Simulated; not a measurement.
# Pt4Zr4Sn4, a composed functional: a self-consistent calculation at fixed positions

Program: an electronic-structure code (development build), plane waves with its own PAW datasets. The cell is a known structure type with other elements put in, then strained and with its atoms displaced. It was generated, and needn't be a real material.

## Input

Lengths are in Å, energies in eV and positions fractional. Keys for the starting density, mixing and convergence are left out.

```yaml
crystal:
  lattice:
    - [7.058014, -0.120932, 0.033948]
    - [-0.072202, 4.147946, 0.033995]
    - [0.03908, 0.065547, 8.250326]
  atoms:
    - { symbol: Pt, position: [0.151381, 0.196776, 0.093179] }
    - { symbol: Pt, position: [0.383605, 0.771683, 0.556854] }
    - { symbol: Pt, position: [0.645626, 0.239541, 0.43337] }
    - { symbol: Pt, position: [0.865299, 0.761293, 0.925946] }
    - { symbol: Zr, position: [0.007864, 0.244926, 0.693605] }
    - { symbol: Zr, position: [0.464365, 0.738882, 0.168085] }
    - { symbol: Zr, position: [0.499689, 0.258954, 0.81508] }
    - { symbol: Zr, position: [0.957972, 0.754287, 0.312352] }
    - { symbol: Sn, position: [0.246647, 0.25948, 0.366953] }
    - { symbol: Sn, position: [0.240664, 0.729296, 0.854942] }
    - { symbol: Sn, position: [0.761345, 0.237002, 0.115944] }
    - { symbol: Sn, position: [0.74903, 0.754643, 0.617413] }
kpoints:
  mp_grid: { grid: [3, 4, 3], shift: [0.0, 0.0, 0.5] }
magnetization:
  spin_polarized: false
scf:
  occupations: { method: fermi_dirac }
  lower_state_search: "off"
hamiltonian:
  pseudopotentials: { kind: paw }
  xc: { exchange: r2scan, correlation: pbe }
basis:
  ecutwfc: 500
```

## Result

- Free energy: -91078.6358 eV per cell, -7589.8863 eV per atom (its zero depends on the PAW datasets)
- Energy extrapolated to zero smearing: -91078.5744 eV per cell
- Valence electrons: 176
- k-points at the start of the run: 19
- Spin: not polarised

Electrons near each atom are the smooth valence density's integral over a sphere (radii in Å: Pt 1.40, Zr 1.40, Sn 1.40). The spheres may overlap, only waves up to 11 Å⁻¹ are summed, and the values aren't ionic charges.

| Atom | Electrons |
|---|---|
| Pt 1 | 17.17 |
| Pt 2 | 17.08 |
| Pt 3 | 17.06 |
| Pt 4 | 17.10 |
| Zr 5 | 9.92 |
| Zr 6 | 9.84 |
| Zr 7 | 9.89 |
| Zr 8 | 9.90 |
| Sn 9 | 12.66 |
| Sn 10 | 12.62 |
| Sn 11 | 12.56 |
| Sn 12 | 12.65 |

Long-wave Fourier components of the smooth valence density, as the integral over the cell of the density times exp(-iG·r), in electrons:

| h k l | d, Å | Re | Im |
|---|---|---|---|
| 0 0 1 | 8.249 | -1.02 | -1.33 |
| 1 0 0 | 7.055 | -0.13 | 0.84 |
| 1 0 1 | 5.388 | 19.5 | -3.75 |
| 1 0 -1 | 5.335 | 23.7 | -1.70 |
| 0 1 0 | 4.146 | 6.93 | 0.55 |
| 0 0 2 | 4.125 | 10.5 | -1.26 |
| 0 1 1 | 3.729 | -21.9 | -2.89 |
| 0 1 -1 | 3.680 | 24.4 | 2.05 |
| 1 -1 0 | 3.630 | 4.11 | 0.40 |
| 1 0 2 | 3.576 | -2.04 | 8.49 |
| 1 0 -2 | 3.545 | -10.5 | 5.50 |
| 2 0 0 | 3.527 | -18.3 | 6.63 |
| 1 1 0 | 3.521 | 0.91 | -0.81 |
| 1 -1 -1 | 3.334 | 9.71 | -0.47 |

This state isn't known to be the ground state.
